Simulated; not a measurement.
# BaMg2B2, r2SCAN with spin-orbit coupling: a self-consistent calculation at fixed positions

Program: an electronic-structure code (development build), plane waves with its own PAW datasets. The cell is a known structure type with other elements put in, at an estimated volume. It was generated, and needn't be a real material.

## Input

Lengths are in Å, energies in eV and positions fractional. Keys for the starting density, mixing and convergence are left out.

```yaml
crystal:
  lattice:
    - [0.0, 4.30223, 0.0]
    - [4.30223, 0.0, 0.0]
    - [2.151115, 2.151115, -5.130294]
  atoms:
    - { symbol: Ba, position: [0.0, 0.0, 0.0] }
    - { symbol: Mg, position: [0.75, 0.25, 0.5] }
    - { symbol: Mg, position: [0.25, 0.75, 0.5] }
    - { symbol: B, position: [0.388, 0.388, 0.224] }
    - { symbol: B, position: [0.612, 0.612, 0.776] }
kpoints:
  mp_grid: { grid: [5, 5, 4], shift: [0.0, 0.0, 0.0] }
magnetization:
  noncollinear: true
  spin_orbit: true
scf:
  occupations: { method: fermi_dirac }
hamiltonian:
  pseudopotentials: { kind: paw_fr }
  xc: r2scan
basis:
  ecutwfc: 500
```

## Result

- Free energy: -10114.5703 eV per cell, -2022.9141 eV per atom (its zero depends on the PAW datasets)
- Energy extrapolated to zero smearing: -10114.5217 eV per cell
- Valence electrons: 36
- k-points at the start of the run: 33
- Spin: spinor wavefunctions, with every site's spin moment under 0.01 μB

Electrons near each atom are the smooth valence density's integral over a sphere (radii in Å: Ba 1.40, Mg 1.40, B 1.15). The spheres may overlap, only waves up to 11 Å⁻¹ are summed, and the values aren't ionic charges.

| Atom | Electrons |
|---|---|
| Ba 1 | 7.45 |
| Mg 2 | 9.06 |
| Mg 3 | 9.06 |
| B 4 | 2.36 |
| B 5 | 2.36 |

Long-wave Fourier components of the smooth valence density, as its integral over the cell times exp(-iG·r), in electrons:

| h k l | d, Å | Re | Im |
|---|---|---|---|
| 0 0 1 | 5.130 | -9.79 | 0.00 |
| 0 1 0 | 3.968 | 2.11 | 0.00 |
| 0 1 1 | 3.968 | 2.12 | 0.00 |
| 1 0 0 | 3.968 | 2.11 | 0.00 |
| 1 0 1 | 3.968 | 2.12 | 0.00 |
| 1 1 1 | 3.042 | -8.04 | 0.00 |
| 1 -1 0 | 3.042 | -8.05 | 0.00 |
| 0 1 2 | 2.677 | 3.94 | 0.00 |
| 0 1 -1 | 2.677 | 3.94 | 0.00 |
| 1 0 2 | 2.677 | 3.94 | 0.00 |
| 1 0 -1 | 2.677 | 3.94 | 0.00 |
| 1 1 0 | 2.617 | 16.1 | 0.00 |
| 1 1 2 | 2.617 | 16.1 | 0.00 |
| 1 -1 1 | 2.617 | 16.1 | 0.00 |

This state isn't known to be the ground state.
